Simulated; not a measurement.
# KYbS2, r2SCAN with spin-orbit coupling: a self-consistent calculation at fixed positions

Program: an electronic-structure code (development build), plane waves with its own PAW datasets. The cell matches entry 2020016 of the Crystallography Open Database, at 1.020 times its volume per atom.

## Input

Lengths are in Å, energies in eV and positions fractional. Keys for the starting density, mixing and convergence are left out.

```yaml
crystal:
  lattice:
    - [3.98841, 0.0, 0.0]
    - [-1.994205, 3.454064, 0.0]
    - [0.0, -2.302706, 7.319384]
  atoms:
    - { symbol: K, position: [0.0, 0.0, 0.0] }
    - { symbol: Yb, position: [0.5, 0.0, 0.5], spin: 1, spin_axis: [0.0, -0.3001, 0.95391] }
    - { symbol: S, position: [0.23346, 0.46692, 0.70038] }
    - { symbol: S, position: [0.76654, 0.53308, 0.29962] }
kpoints:
  mp_grid: { grid: [5, 6, 3], shift: [0.5, 0.5, 0.5] }
magnetization:
  noncollinear: true
  spin_orbit: true
scf:
  occupations: { method: fermi_dirac }
hamiltonian:
  pseudopotentials: { kind: paw_fr }
  xc: r2scan
basis:
  ecutwfc: 500
```

## Result

- Free energy: -17142.8187 eV per cell, -4285.7047 eV per atom (its zero depends on the PAW datasets)
- Energy extrapolated to zero smearing: -17142.7773 eV per cell
- Valence electrons: 45
- k-points at the start of the run: 45
- Spin: spinor wavefunctions
- Total spin moment of the cell: about (0.0, -0.2, 0.8) μB

Electrons near each atom are the smooth valence density's integral over a sphere (radii in Å: K 1.40, Yb 1.40, S 1.32). The spheres may overlap, only waves up to 11 Å⁻¹ are summed, and the values aren't ionic charges. The spin moments are the program's own, under a smooth weight round each atom that overlaps its neighbours', so an atom can show some of a neighbour's spin and they needn't add up to the total.

| Atom | Electrons | Spin moment (x, y, z), μB |
|---|---|---|
| K 1 | 7.86 | 0.00, 0.00, 0.00 |
| Yb 2 | 21.89 | 0.00, -0.19, 0.61 |
| S 3 | 5.41 | 0.00, -0.02, 0.05 |
| S 4 | 5.41 | 0.00, -0.02, 0.05 |

Long-wave Fourier components of the smooth valence density, as its integral over the cell times exp(-iG·r), in electrons:

| h k l | d, Å | Re | Im |
|---|---|---|---|
| 0 0 1 | 7.319 | -17.4 | 0.00 |
| 0 0 2 | 3.660 | 18.1 | 0.00 |
| 1 0 0 | 3.412 | -11.1 | 0.00 |
| 1 -1 0 | 3.412 | -11.1 | 0.00 |
| 0 1 -1 | 3.412 | -11.1 | 0.00 |
| 0 1 0 | 3.295 | 16.5 | 0.00 |
| 1 0 -1 | 3.295 | 16.5 | 0.00 |
| 1 -1 1 | 3.295 | 16.5 | 0.00 |
| 1 0 1 | 2.924 | 25.7 | 0.00 |
| 1 -1 -1 | 2.924 | 25.7 | 0.00 |
| 0 1 -2 | 2.924 | 25.7 | 0.00 |
| 0 1 1 | 2.715 | -8.53 | 0.00 |
| 1 0 -2 | 2.715 | -8.53 | 0.00 |
| 1 -1 2 | 2.715 | -8.53 | 0.00 |

This state isn't known to be the ground state.
